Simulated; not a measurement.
# Se7Sr4Ge2, a composed functional: a self-consistent calculation at fixed positions

Program: an electronic-structure code (development build), plane waves with its own PAW datasets. The cell is a crystal's, with a point defect. It was generated, and needn't be a real material.

## Input

Lengths are in Å, energies in eV and positions fractional. Keys for the starting density, mixing and convergence are left out.

```yaml
crystal:
  lattice:
    - [-10.278911, -0.058347, -0.070196]
    - [-0.004615, -5.21758, 3.693566]
    - [0.055201, 5.156228, 3.606285]
  atoms:
    - { symbol: Se, position: [0.433033, 0.135695, 0.594044] }
    - { symbol: Se, position: [0.569542, 0.547722, 0.133891] }
    - { symbol: Se, position: [0.064567, 0.153746, 0.599279] }
    - { symbol: Sr, position: [0.767365, 0.390368, 0.731238] }
    - { symbol: Sr, position: [0.243651, 0.732088, 0.350226] }
    - { symbol: Se, position: [0.747468, 0.818033, 0.68932] }
    - { symbol: Se, position: [0.24726, 0.703635, 0.811665] }
    - { symbol: Ge, position: [0.749826, 0.781998, 0.322118] }
    - { symbol: Ge, position: [0.26503, 0.296664, 0.78187] }
    - { symbol: Se, position: [0.75525, 0.099211, 0.248539] }
    - { symbol: Se, position: [0.246979, 0.260393, 0.101001] }
    - { symbol: Sr, position: [0.025497, 0.022535, 0.998072] }
    - { symbol: Sr, position: [0.497726, 0.029884, 0.998116] }
kpoints:
  mp_grid: { grid: [2, 3, 3], shift: [0.0, 0.0, 0.0] }
magnetization:
  spin_polarized: false
scf:
  occupations: { method: methfessel_paxton, width: 0.0475 }
  lower_state_search: "off"
hamiltonian:
  pseudopotentials: { kind: paw }
  xc: { exchange: r2scan, correlation: pbe }
total_charge: 1
basis:
  ecutwfc: 500
```

## Result

- Free energy: -61191.0188 eV per cell, -4707.0014 eV per atom (its zero depends on the PAW datasets)
- Energy extrapolated to zero smearing: -61191.0196 eV per cell
- Valence electrons: 179
- k-points at the start of the run: 10
- Spin: not polarised

Electrons near each atom are the smooth valence density's integral over a sphere (radii in Å: Se 1.40, Sr 1.40, Ge 1.40). The spheres may overlap, only waves up to 11 Å⁻¹ are summed, and the values aren't ionic charges.

| Atom | Electrons |
|---|---|
| Se 1 | 15.26 |
| Se 2 | 15.04 |
| Se 3 | 15.11 |
| Sr 4 | 7.97 |
| Sr 5 | 7.99 |
| Se 6 | 15.20 |
| Se 7 | 15.10 |
| Ge 8 | 13.14 |
| Ge 9 | 13.50 |
| Se 10 | 15.24 |
| Se 11 | 15.51 |
| Sr 12 | 8.06 |
| Sr 13 | 8.01 |

Long-wave Fourier components of the smooth valence density, as its integral over the cell times exp(-iG·r), in electrons:

| h k l | d, Å | Re | Im |
|---|---|---|---|
| 1 0 0 | 10.278 | -13.2 | -7.44 |
| 0 1 0 | 6.017 | 23.9 | -13.8 |
| 0 0 1 | 5.922 | 4.70 | 12.2 |
| 1 -1 0 | 5.203 | 38.3 | 13.4 |
| 0 1 -1 | 5.186 | -20.6 | -3.99 |
| 1 1 0 | 5.182 | -16.3 | 5.30 |
| 1 0 -1 | 5.171 | -34.6 | -22.6 |
| 2 0 0 | 5.139 | -51.6 | -9.87 |
| 1 0 1 | 5.092 | 17.5 | -5.17 |
| 1 1 -1 | 4.652 | 7.29 | 13.7 |
| 1 -1 1 | 4.609 | 15.8 | -3.02 |
| 2 -1 0 | 3.917 | 3.21 | 27.3 |
| 2 0 -1 | 3.916 | 8.69 | -7.63 |
| 2 1 0 | 3.899 | 15.4 | -11.6 |

This state isn't known to be the ground state.
